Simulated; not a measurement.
# RhF3, PBE +U with spin-orbit coupling: a self-consistent calculation at fixed positions

Program: an electronic-structure code (development build), plane waves with its own PAW datasets. The cell is a known structure type with other elements put in, at an estimated volume. It was generated, and needn't be a real material.

## Input

Lengths are in Å, energies in eV and positions fractional. Keys for the starting density, mixing and convergence are left out.

```yaml
crystal:
  lattice:
    - [3.88252657, 0.0, 0.0]
    - [0.0, 3.88252657, 0.0]
    - [0.0, 0.0, 3.88252657]
  atoms:
    - { symbol: Rh, position: [0.0, 0.0, 0.0] }
    - { symbol: F, position: [0.5, 0.0, 0.0] }
    - { symbol: F, position: [0.0, 0.5, 0.0] }
    - { symbol: F, position: [0.0, 0.0, 0.5] }
kpoints:
  mp_grid: { grid: [5, 5, 5], shift: [0.5, 0.5, 0.5] }
magnetization:
  noncollinear: true
  spin_orbit: true
scf:
  occupations: { method: fermi_dirac }
hamiltonian:
  pseudopotentials: { kind: paw_fr }
  xc: pbe
  hubbard:
    projectors: all-electron-ortho-atomic
    sites: [{ species: Rh, l: d, u_eff: 2.15 }]
basis:
  ecutwfc: 420
```

## Result

- Free energy: -8825.6207 eV per cell, -2206.4052 eV per atom (its zero depends on the PAW datasets)
- Energy extrapolated to zero smearing: -8825.6132 eV per cell
- Valence electrons: 38
- k-points at the start of the run: 10
- Spin: spinor wavefunctions, with every site's spin moment under 0.01 μB

Electrons near each atom are the smooth valence density's integral over a sphere (radii in Å: Rh 1.40, F 0.96). The spheres may overlap, only waves up to 11 Å⁻¹ are summed, and the values aren't ionic charges.

| Atom | Electrons |
|---|---|
| Rh 1 | 16.75 |
| F 2 | 6.77 |
| F 3 | 6.77 |
| F 4 | 6.77 |

Eigenvalues of the Hubbard occupation matrices (spin and orbital together):

- Rh 1 4d: 0.30 0.30 0.30 0.30 0.99 0.99 0.99 0.99 0.99 0.99

Long-wave Fourier components of the smooth valence density, as the integral over the cell of the density times exp(-iG·r), in electrons:

| h k l | d, Å | Re | Im |
|---|---|---|---|
| 0 0 1 | 3.882 | 18.4 | 0.00 |
| 0 1 0 | 3.882 | 18.4 | 0.00 |
| 1 0 0 | 3.882 | 18.4 | 0.00 |
| 0 1 1 | 2.745 | 4.51 | 0.00 |
| 0 1 -1 | 2.745 | 4.51 | 0.00 |
| 1 0 1 | 2.745 | 4.51 | 0.00 |
| 1 0 -1 | 2.745 | 4.51 | 0.00 |
| 1 1 0 | 2.745 | 4.51 | 0.00 |
| 1 -1 0 | 2.745 | 4.51 | 0.00 |
| 1 1 1 | 2.242 | -5.45 | 0.00 |
| 1 1 -1 | 2.242 | -5.45 | 0.00 |
| 1 -1 1 | 2.242 | -5.45 | 0.00 |
| 1 -1 -1 | 2.242 | -5.45 | 0.00 |
| 0 0 2 | 1.941 | 17.9 | 0.00 |

This state isn't known to be the ground state.
